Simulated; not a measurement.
# As8Sr6, r2SCAN: a self-consistent calculation at fixed positions

Program: an electronic-structure code (development build), plane waves with its own PAW datasets. The cell is strained, with displaced atoms. It was generated, and needn't be a real material.

## Input

Lengths are in Å, energies in eV and positions fractional. Keys for the starting density, mixing and convergence are left out.

```yaml
crystal:
  lattice:
    - [-7.28713, -0.12191, 3.109298]
    - [-0.058198, -0.041428, 6.07393]
    - [0.092895, 9.015677, 2.974892]
  atoms:
    - { symbol: As, position: [0.842352, 0.839182, 0.984456] }
    - { symbol: As, position: [0.173617, 0.688585, 0.987102] }
    - { symbol: As, position: [0.672749, 0.92966, 0.490034] }
    - { symbol: As, position: [0.33782, 0.090788, 0.499828] }
    - { symbol: As, position: [0.321879, 0.39123, 0.85158] }
    - { symbol: As, position: [0.67439, 0.602911, 0.158006] }
    - { symbol: As, position: [0.183748, 0.967552, 0.333902] }
    - { symbol: As, position: [0.838125, 0.469581, 0.666393] }
    - { symbol: Sr, position: [0.987968, 0.245456, 0.009459] }
    - { symbol: Sr, position: [0.505714, 0.503769, 0.470519] }
    - { symbol: Sr, position: [0.498935, 0.131424, 0.165603] }
    - { symbol: Sr, position: [0.502131, 0.775889, 0.823137] }
    - { symbol: Sr, position: [0.991718, 0.879151, 0.6861] }
    - { symbol: Sr, position: [0.974808, 0.578271, 0.336326] }
kpoints:
  mp_grid: { grid: [3, 4, 2], shift: [0.0, 0.5, 0.0] }
magnetization:
  spin_polarized: false
scf:
  occupations: { method: cold, width: 0.0224 }
  lower_state_search: "off"
hamiltonian:
  pseudopotentials: { kind: paw }
  xc: r2scan
basis:
  ecutwfc: 500
```

## Result

- Free energy: -60262.4222 eV per cell, -4304.4587 eV per atom (its zero depends on the PAW datasets)
- Energy extrapolated to zero smearing: -60262.4222 eV per cell
- Valence electrons: 180
- k-points at the start of the run: 12
- Spin: not polarised

Electrons near each atom are the smooth valence density's integral over a sphere (radii in Å: As 1.40, Sr 1.40). The spheres may overlap, only waves up to 11 Å⁻¹ are summed, and the values aren't ionic charges.

| Atom | Electrons |
|---|---|
| As 1 | 14.22 |
| As 2 | 14.26 |
| As 3 | 14.16 |
| As 4 | 14.14 |
| As 5 | 14.16 |
| As 6 | 14.20 |
| As 7 | 14.11 |
| As 8 | 14.07 |
| Sr 9 | 8.05 |
| Sr 10 | 8.05 |
| Sr 11 | 8.07 |
| Sr 12 | 8.04 |
| Sr 13 | 8.07 |
| Sr 14 | 8.04 |

Long-wave Fourier components of the smooth valence density, as the integral over the cell of the density times exp(-iG·r), in electrons:

| h k l | d, Å | Re | Im |
|---|---|---|---|
| 0 0 1 | 9.033 | 2.41 | -0.12 |
| 1 0 0 | 7.255 | 0.65 | 1.46 |
| 1 0 -1 | 5.733 | 13.9 | -6.55 |
| 1 0 1 | 5.583 | 14.6 | 2.93 |
| 1 1 0 | 5.420 | -21.7 | -1.16 |
| 1 1 1 | 5.350 | -0.88 | 23.0 |
| 0 1 0 | 5.320 | 1.89 | 24.7 |
| 0 1 1 | 5.315 | -17.9 | -0.68 |
| 0 0 2 | 4.517 | 25.7 | 8.72 |
| 1 1 -1 | 4.165 | 25.2 | 18.7 |
| 0 1 -1 | 4.090 | -23.2 | 25.7 |
| 0 1 2 | 4.083 | 16.5 | 15.6 |
| 1 1 2 | 4.071 | -26.1 | 29.1 |
| 1 0 -2 | 3.882 | -37.0 | 0.03 |

This state isn't known to be the ground state.
